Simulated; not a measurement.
# Ba2H2Rh2, a composed functional: a self-consistent calculation at fixed positions

Program: an electronic-structure code (development build), plane waves with its own PAW datasets. The cell is a known structure type with other elements put in, at an estimated volume. It was generated, and needn't be a real material.

## Input

Lengths are in Å, energies in eV and positions fractional. Keys for the starting density, mixing and convergence are left out.

```yaml
crystal:
  lattice:
    - [4.180379, 0.0, 0.0]
    - [0.0, 4.180379, 0.0]
    - [0.0, 0.0, 6.811733]
  atoms:
    - { symbol: Ba, position: [0.0, 0.5, 0.19] }
    - { symbol: Ba, position: [0.5, 0.0, 0.81] }
    - { symbol: H, position: [0.0, 0.0, 0.0] }
    - { symbol: H, position: [0.5, 0.5, 0.0] }
    - { symbol: Rh, position: [0.0, 0.5, 0.68] }
    - { symbol: Rh, position: [0.5, 0.0, 0.32] }
kpoints:
  mp_grid: { grid: [4, 4, 3], shift: [0.5, 0.5, 0.0] }
magnetization:
  spin_polarized: false
scf:
  occupations: { method: fermi_dirac, width: 0.038 }
  lower_state_search: "off"
hamiltonian:
  pseudopotentials: { kind: paw }
  xc: { exchange: r2scan, correlation: pbesol }
basis:
  ecutwfc: 500
```

## Result

- Free energy: -24825.1622 eV per cell, -4137.5270 eV per atom (its zero depends on the PAW datasets)
- Energy extrapolated to zero smearing: -24825.1527 eV per cell
- Valence electrons: 56
- k-points at the start of the run: 6
- Spin: not polarised

Electrons near each atom are the smooth valence density's integral over a sphere (radii in Å: Ba 1.40, H 0.66, Rh 1.40). The spheres may overlap, only waves up to 11 Å⁻¹ are summed, and the values aren't ionic charges.

| Atom | Electrons |
|---|---|
| Ba 1 | 7.48 |
| Ba 2 | 7.48 |
| H 3 | 0.68 |
| H 4 | 0.68 |
| Rh 5 | 16.06 |
| Rh 6 | 16.06 |

Long-wave Fourier components of the smooth valence density, as its integral over the cell times exp(-iG·r), in electrons:

| h k l | d, Å | Re | Im |
|---|---|---|---|
| 0 0 1 | 6.812 | -5.45 | 0.00 |
| 0 1 1 | 3.563 | 0.00 | -13.8 |
| 0 1 -1 | 3.563 | 0.00 | 13.8 |
| 1 0 1 | 3.563 | 0.00 | 13.8 |
| 1 0 -1 | 3.563 | 0.00 | -13.8 |
| 0 0 2 | 3.406 | -19.5 | 0.00 |
| 1 1 0 | 2.956 | -26.4 | 0.00 |
| 1 -1 0 | 2.956 | -26.4 | 0.00 |
| 1 1 1 | 2.712 | 7.85 | 0.00 |
| 1 1 -1 | 2.712 | 7.85 | 0.00 |
| 1 -1 1 | 2.712 | 7.85 | 0.00 |
| 1 -1 -1 | 2.712 | 7.85 | 0.00 |
| 0 1 2 | 2.640 | 0.00 | 18.4 |
| 0 1 -2 | 2.640 | 0.00 | -18.4 |

This state isn't known to be the ground state.
